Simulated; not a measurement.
# IAg, PBE: a self-consistent calculation at fixed positions

Program: an electronic-structure code (development build), plane waves with its own PAW datasets. The cell is a known structure type with other elements put in, at an estimated volume. It was generated, and needn't be a real material.

## Input

Lengths are in Å, energies in eV and positions fractional. Keys for the starting density, mixing and convergence are left out.

```yaml
crystal:
  lattice:
    - [3.790964, 0.0, 0.0]
    - [0.0, 3.790964, 0.0]
    - [0.0, 0.0, 3.790964]
  atoms:
    - { symbol: I, position: [0.5, 0.5, 0.5] }
    - { symbol: Ag, position: [0.0, 0.0, 0.0] }
kpoints:
  mp_grid: { grid: [5, 5, 5], shift: [0.5, 0.5, 0.5] }
magnetization:
  spin_polarized: false
scf:
  occupations: { method: gaussian, width: 0.1555 }
  lower_state_search: "off"
hamiltonian:
  pseudopotentials: { kind: paw }
  xc: pbe
basis:
  ecutwfc: 420
```

## Result

- Free energy: -15103.2217 eV per cell, -7551.6109 eV per atom (its zero depends on the PAW datasets)
- Energy extrapolated to zero smearing: -15103.2216 eV per cell
- Valence electrons: 36
- k-points at the start of the run: 10
- Spin: not polarised

Electrons near each atom are the smooth valence density's integral over a sphere (radii in Å: I 1.40, Ag 1.40). The spheres may overlap, only waves up to 11 Å⁻¹ are summed, and the values aren't ionic charges.

| Atom | Electrons |
|---|---|
| I 1 | 15.07 |
| Ag 2 | 17.76 |

Long-wave Fourier components of the smooth valence density, as its integral over the cell times exp(-iG·r), in electrons:

| h k l | d, Å | Re | Im |
|---|---|---|---|
| 0 0 1 | 3.791 | 2.46 | 0.00 |
| 0 1 0 | 3.791 | 2.46 | 0.00 |
| 1 0 0 | 3.791 | 2.46 | 0.00 |
| 0 1 1 | 2.681 | 20.7 | 0.00 |
| 0 1 -1 | 2.681 | 20.7 | 0.00 |
| 1 0 1 | 2.681 | 20.7 | 0.00 |
| 1 0 -1 | 2.681 | 20.7 | 0.00 |
| 1 1 0 | 2.681 | 20.7 | 0.00 |
| 1 -1 0 | 2.681 | 20.7 | 0.00 |
| 1 1 1 | 2.189 | 2.23 | 0.00 |
| 1 1 -1 | 2.189 | 2.23 | 0.00 |
| 1 -1 1 | 2.189 | 2.23 | 0.00 |
| 1 -1 -1 | 2.189 | 2.23 | 0.00 |
| 0 0 2 | 1.895 | 13.8 | 0.00 |

This state isn't known to be the ground state.
